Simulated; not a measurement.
# CaF6Cr, a composed functional: a self-consistent calculation at fixed positions

Program: an electronic-structure code (development build), plane waves with its own PAW datasets. The cell is a known structure type with other elements put in, at an estimated volume. It was generated, and needn't be a real material.

## Input

Lengths are in Å, energies in eV and positions fractional. Keys for the starting density, mixing and convergence are left out.

```yaml
crystal:
  lattice:
    - [2.90268817, 1.67586343, 4.7400676]
    - [-2.90268817, 1.67586343, 4.7400676]
    - [-2.90268817, -5.02760043, 0.0]
  atoms:
    - { symbol: Ca, position: [0.0, 0.5, 0.5] }
    - { symbol: F, position: [0.468, 0.724, 0.234] }
    - { symbol: F, position: [0.958, 0.234, 0.724] }
    - { symbol: F, position: [0.958, 0.234, 0.234] }
    - { symbol: F, position: [0.532, 0.276, 0.766] }
    - { symbol: F, position: [0.042, 0.766, 0.766] }
    - { symbol: F, position: [0.042, 0.766, 0.276] }
    - { symbol: Cr, position: [0.0, 0.0, 0.0] }
kpoints:
  mp_grid: { grid: [5, 4, 4], shift: [0.5, 0.0, 0.0] }
magnetization:
  spin_polarized: false
scf:
  occupations: { method: fermi_dirac }
  lower_state_search: "off"
hamiltonian:
  pseudopotentials: { kind: paw }
  xc: { exchange: rpbe, correlation: pbe }
basis:
  ecutwfc: 420
```

## Result

- Free energy: -10071.9373 eV per cell, -1258.9922 eV per atom (its zero depends on the PAW datasets)
- Energy extrapolated to zero smearing: -10071.7541 eV per cell
- Valence electrons: 66
- k-points at the start of the run: 42
- Spin: not polarised

Electrons near each atom are the smooth valence density's integral over a sphere (radii in Å: Ca 1.40, F 0.96, Cr 1.40). The spheres may overlap, only waves up to 11 Å⁻¹ are summed, and the values aren't ionic charges.

| Atom | Electrons |
|---|---|
| Ca 1 | 8.67 |
| F 2 | 6.69 |
| F 3 | 6.69 |
| F 4 | 6.69 |
| F 5 | 6.69 |
| F 6 | 6.69 |
| F 7 | 6.69 |
| Cr 8 | 13.89 |

Long-wave Fourier components of the smooth valence density, as the integral over the cell of the density times exp(-iG·r), in electrons:

| h k l | d, Å | Re | Im |
|---|---|---|---|
| 0 0 1 | 4.740 | 4.28 | 0.00 |
| 0 1 0 | 4.740 | 4.28 | 0.00 |
| 1 0 -1 | 4.740 | 4.28 | 0.00 |
| 1 1 0 | 4.740 | 17.6 | 0.00 |
| 0 1 1 | 4.105 | 29.3 | 0.00 |
| 1 0 0 | 4.105 | 29.3 | 0.00 |
| 1 1 -1 | 4.105 | 29.3 | 0.00 |
| 0 1 -1 | 2.903 | 3.64 | 0.00 |
| 1 0 -2 | 2.903 | 3.64 | 0.00 |
| 1 -1 -1 | 2.903 | 3.64 | 0.00 |
| 1 1 1 | 2.903 | 4.43 | 0.00 |
| 1 2 0 | 2.903 | 4.43 | 0.00 |
| 2 1 -1 | 2.903 | 4.43 | 0.00 |
| 1 -1 -2 | 2.475 | -0.30 | 0.00 |

This state isn't known to be the ground state. Spin polarisation was switched off, and a magnetic state may lie much lower.
